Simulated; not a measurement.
# Yb10Pb6, PBE: a self-consistent calculation at fixed positions

Program: an electronic-structure code (development build), plane waves with its own PAW datasets. The cell is a crystal's, with a point defect. It was generated, and needn't be a real material.

## Input

Lengths are in Å, energies in eV and positions fractional. Keys for the starting density, mixing and convergence are left out.

```yaml
crystal:
  lattice:
    - [8.446643, -0.11228, 0.036397]
    - [-4.320559, 7.35202, -0.219221]
    - [0.0266, -0.169639, 6.30196]
  atoms:
    - { symbol: Yb, position: [0.250191, 0.0002, 0.262383] }
    - { symbol: Yb, position: [0.232564, 0.237042, 0.759652] }
    - { symbol: Pb, position: [0.992233, 0.240875, 0.257825] }
    - { symbol: Yb, position: [0.746168, 0.005516, 0.761444] }
    - { symbol: Yb, position: [0.759835, 0.767949, 0.242766] }
    - { symbol: Yb, position: [0.98991, 0.753028, 0.750515] }
    - { symbol: Pb, position: [0.586602, 0.976743, 0.248482] }
    - { symbol: Pb, position: [0.601841, 0.607516, 0.740296] }
    - { symbol: Pb, position: [0.981981, 0.593785, 0.257396] }
    - { symbol: Yb, position: [0.406111, 0.997104, 0.736952] }
    - { symbol: Pb, position: [0.393639, 0.413469, 0.246003] }
    - { symbol: Pb, position: [0.000271, 0.394314, 0.745311] }
    - { symbol: Yb, position: [0.333674, 0.660943, 0.004664] }
    - { symbol: Yb, position: [0.652552, 0.344008, 0.499192] }
    - { symbol: Yb, position: [0.65828, 0.326009, 0.988029] }
    - { symbol: Yb, position: [0.341545, 0.666719, 0.517994] }
kpoints:
  mp_grid: { grid: [3, 3, 3], shift: [0.0, 0.5, 0.0] }
magnetization:
  spin_polarized: false
scf:
  occupations: { method: fermi_dirac }
  lower_state_search: "off"
hamiltonian:
  pseudopotentials: { kind: paw }
  xc: pbe
basis:
  ecutwfc: 420
```

## Result

- Free energy: -209387.3496 eV per cell, -13086.7093 eV per atom (its zero depends on the PAW datasets)
- Energy extrapolated to zero smearing: -209386.8984 eV per cell
- Valence electrons: 324
- k-points at the start of the run: 14
- Spin: not polarised

Electrons near each atom are the smooth valence density's integral over a sphere (radii in Å: Yb 1.40, Pb 1.40). The spheres may overlap, only waves up to 11 Å⁻¹ are summed, and the values aren't ionic charges.

| Atom | Electrons |
|---|---|
| Yb 1 | 22.13 |
| Yb 2 | 22.13 |
| Pb 3 | 12.12 |
| Yb 4 | 22.20 |
| Yb 5 | 22.16 |
| Yb 6 | 22.15 |
| Pb 7 | 12.43 |
| Pb 8 | 12.45 |
| Pb 9 | 12.35 |
| Yb 10 | 22.43 |
| Pb 11 | 12.40 |
| Pb 12 | 12.39 |
| Yb 13 | 22.32 |
| Yb 14 | 22.29 |
| Yb 15 | 22.27 |
| Yb 16 | 22.34 |

Long-wave Fourier components of the smooth valence density, as its integral over the cell times exp(-iG·r), in electrons:

| h k l | d, Å | Re | Im |
|---|---|---|---|
| 1 -1 0 | 7.391 | -17.2 | -11.1 |
| 0 1 0 | 7.286 | -1.66 | 11.7 |
| 1 0 0 | 7.224 | -34.4 | -3.78 |
| 0 0 1 | 6.295 | -1.30 | 22.7 |
| 0 1 -1 | 4.896 | -10.6 | -10.3 |
| 1 -1 1 | 4.875 | -3.54 | -4.99 |
| 1 0 -1 | 4.795 | -2.36 | 2.16 |
| 1 -1 -1 | 4.714 | 4.77 | 14.9 |
| 1 0 1 | 4.698 | 6.16 | 3.44 |
| 0 1 1 | 4.640 | 12.0 | 6.65 |
| 1 -2 0 | 4.259 | 15.4 | -5.34 |
| 2 -1 0 | 4.222 | 24.4 | -1.77 |
| 1 1 0 | 4.163 | 3.87 | 2.00 |
| 2 -2 0 | 3.695 | -40.4 | 6.73 |

This state isn't known to be the ground state.
